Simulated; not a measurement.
# Ge4Rh4Hf4, LDA: a self-consistent calculation at fixed positions

Program: an electronic-structure code (development build), plane waves with its own PAW datasets. The cell is a known structure type with other elements put in, then strained and with its atoms displaced. It was generated, and needn't be a real material.

## Input

Lengths are in Å, energies in eV and positions fractional. Keys for the starting density, mixing and convergence are left out.

```yaml
crystal:
  lattice:
    - [6.594939, 0.005799, 0.043024]
    - [0.00363, 3.999396, -0.046289]
    - [0.047859, -0.082268, 7.362555]
  atoms:
    - { symbol: Ge, position: [0.780139, 0.219592, 0.615348] }
    - { symbol: Ge, position: [0.706124, 0.768429, 0.103031] }
    - { symbol: Ge, position: [0.302243, 0.289123, 0.912279] }
    - { symbol: Ge, position: [0.20937, 0.734318, 0.383966] }
    - { symbol: Rh, position: [0.141856, 0.250862, 0.55635] }
    - { symbol: Rh, position: [0.338629, 0.764975, 0.064422] }
    - { symbol: Rh, position: [0.64747, 0.247125, 0.931338] }
    - { symbol: Rh, position: [0.835804, 0.746876, 0.451128] }
    - { symbol: Hf, position: [0.494703, 0.200635, 0.295515] }
    - { symbol: Hf, position: [0.995693, 0.761374, 0.794841] }
    - { symbol: Hf, position: [0.010296, 0.290462, 0.196716] }
    - { symbol: Hf, position: [0.488223, 0.745663, 0.718493] }
kpoints:
  mp_grid: { grid: [3, 5, 3], shift: [0.5, 0.5, 0.0] }
magnetization:
  spin_polarized: false
scf:
  occupations: { method: cold, width: 0.0805 }
  lower_state_search: "off"
hamiltonian:
  pseudopotentials: { kind: paw }
  xc: lda
basis:
  ecutwfc: 420
```

## Result

- Free energy: -103893.5045 eV per cell, -8657.7920 eV per atom (its zero depends on the PAW datasets)
- Energy extrapolated to zero smearing: -103893.5043 eV per cell
- Valence electrons: 228
- k-points at the start of the run: 23
- Spin: not polarised

Electrons near each atom are the smooth valence density's integral over a sphere (radii in Å: Ge 1.40, Rh 1.40, Hf 1.40). The spheres may overlap, only waves up to 11 Å⁻¹ are summed, and the values aren't ionic charges.

| Atom | Electrons |
|---|---|
| Ge 1 | 13.72 |
| Ge 2 | 13.55 |
| Ge 3 | 13.88 |
| Ge 4 | 13.61 |
| Rh 5 | 16.60 |
| Rh 6 | 16.88 |
| Rh 7 | 16.79 |
| Rh 8 | 16.63 |
| Hf 9 | 24.08 |
| Hf 10 | 24.00 |
| Hf 11 | 24.02 |
| Hf 12 | 24.08 |

Long-wave Fourier components of the smooth valence density, as its integral over the cell times exp(-iG·r), in electrons:

| h k l | d, Å | Re | Im |
|---|---|---|---|
| 0 0 1 | 7.361 | 4.08 | 0.90 |
| 1 0 0 | 6.595 | -1.73 | -2.55 |
| 1 0 1 | 4.944 | -21.6 | -2.76 |
| 1 0 -1 | 4.880 | -10.3 | -2.09 |
| 0 1 0 | 3.999 | 2.72 | 1.94 |
| 0 0 2 | 3.680 | -19.9 | 0.15 |
| 0 1 -1 | 3.548 | 25.7 | 0.70 |
| 0 1 1 | 3.481 | -31.7 | -0.57 |
| 1 1 0 | 3.422 | -9.21 | 6.17 |
| 1 -1 0 | 3.416 | -8.66 | 5.42 |
| 2 0 0 | 3.297 | 21.8 | 0.36 |
| 1 0 2 | 3.232 | 13.5 | -4.98 |
| 1 0 -2 | 3.196 | -8.74 | 7.35 |
| 1 -1 1 | 3.130 | -4.16 | 9.68 |

This state isn't known to be the ground state.
